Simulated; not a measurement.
# Bi3Cd4, revPBE: a self-consistent calculation at fixed positions

Program: an electronic-structure code (development build), plane waves with its own PAW datasets. The cell is a crystal's, with a point defect. It was generated, and needn't be a real material.

## Input

Lengths are in Å, energies in eV and positions fractional. Keys for the starting density, mixing and convergence are left out.

```yaml
crystal:
  lattice:
    - [7.332117, 4.209432, -0.133874]
    - [-2.423831, 4.174431, -0.015574]
    - [-0.095356, -0.084045, 8.063407]
  atoms:
    - { symbol: Bi, position: [0.155727, 0.51394, 0.368205] }
    - { symbol: Bi, position: [0.646473, 0.016363, 0.368162] }
    - { symbol: Bi, position: [0.849077, 0.528289, 0.908747] }
    - { symbol: Cd, position: [0.146676, 0.511085, 0.989406] }
    - { symbol: Cd, position: [0.664028, 0.956043, 0.000219] }
    - { symbol: Cd, position: [0.33024, 0.011442, 0.487821] }
    - { symbol: Cd, position: [0.813414, 0.501603, 0.516572] }
kpoints:
  mp_grid: { grid: [2, 4, 3], shift: [0.0, 0.5, 0.0] }
magnetization:
  spin_polarized: false
scf:
  occupations: { method: fermi_dirac }
  lower_state_search: "off"
hamiltonian:
  pseudopotentials: { kind: paw }
  xc: revpbe
basis:
  ecutwfc: 420
```

## Result

- Free energy: -70261.6874 eV per cell, -10037.3839 eV per atom (its zero depends on the PAW datasets)
- Energy extrapolated to zero smearing: -70261.6305 eV per cell
- Valence electrons: 125
- k-points at the start of the run: 12
- Spin: not polarised

Electrons near each atom are the smooth valence density's integral over a sphere (radii in Å: Bi 1.40, Cd 1.40). The spheres may overlap, only waves up to 11 Å⁻¹ are summed, and the values aren't ionic charges.

| Atom | Electrons |
|---|---|
| Bi 1 | 12.80 |
| Bi 2 | 12.82 |
| Bi 3 | 12.93 |
| Cd 4 | 18.70 |
| Cd 5 | 18.66 |
| Cd 6 | 18.67 |
| Cd 7 | 18.62 |

Long-wave Fourier components of the smooth valence density, as its integral over the cell times exp(-iG·r), in electrons:

| h k l | d, Å | Re | Im |
|---|---|---|---|
| 1 0 0 | 8.451 | 7.28 | 12.8 |
| 0 0 1 | 8.060 | -6.97 | -11.0 |
| 1 0 -1 | 5.926 | 17.6 | 2.65 |
| 1 0 1 | 5.744 | 1.96 | 15.6 |
| 0 1 0 | 4.827 | -12.0 | 6.57 |
| 2 0 0 | 4.226 | -41.8 | -14.5 |
| 1 -1 0 | 4.201 | -45.8 | 4.49 |
| 1 1 0 | 4.182 | -53.4 | 7.10 |
| 0 1 -1 | 4.153 | -7.89 | 17.7 |
| 0 1 1 | 4.129 | -10.5 | -1.46 |
| 0 0 2 | 4.030 | 64.8 | 30.8 |
| 2 0 -1 | 3.792 | 26.9 | -34.0 |
| 1 1 -1 | 3.745 | -20.0 | 30.0 |
| 1 -1 -1 | 3.740 | -12.0 | 30.4 |

This state isn't known to be the ground state.
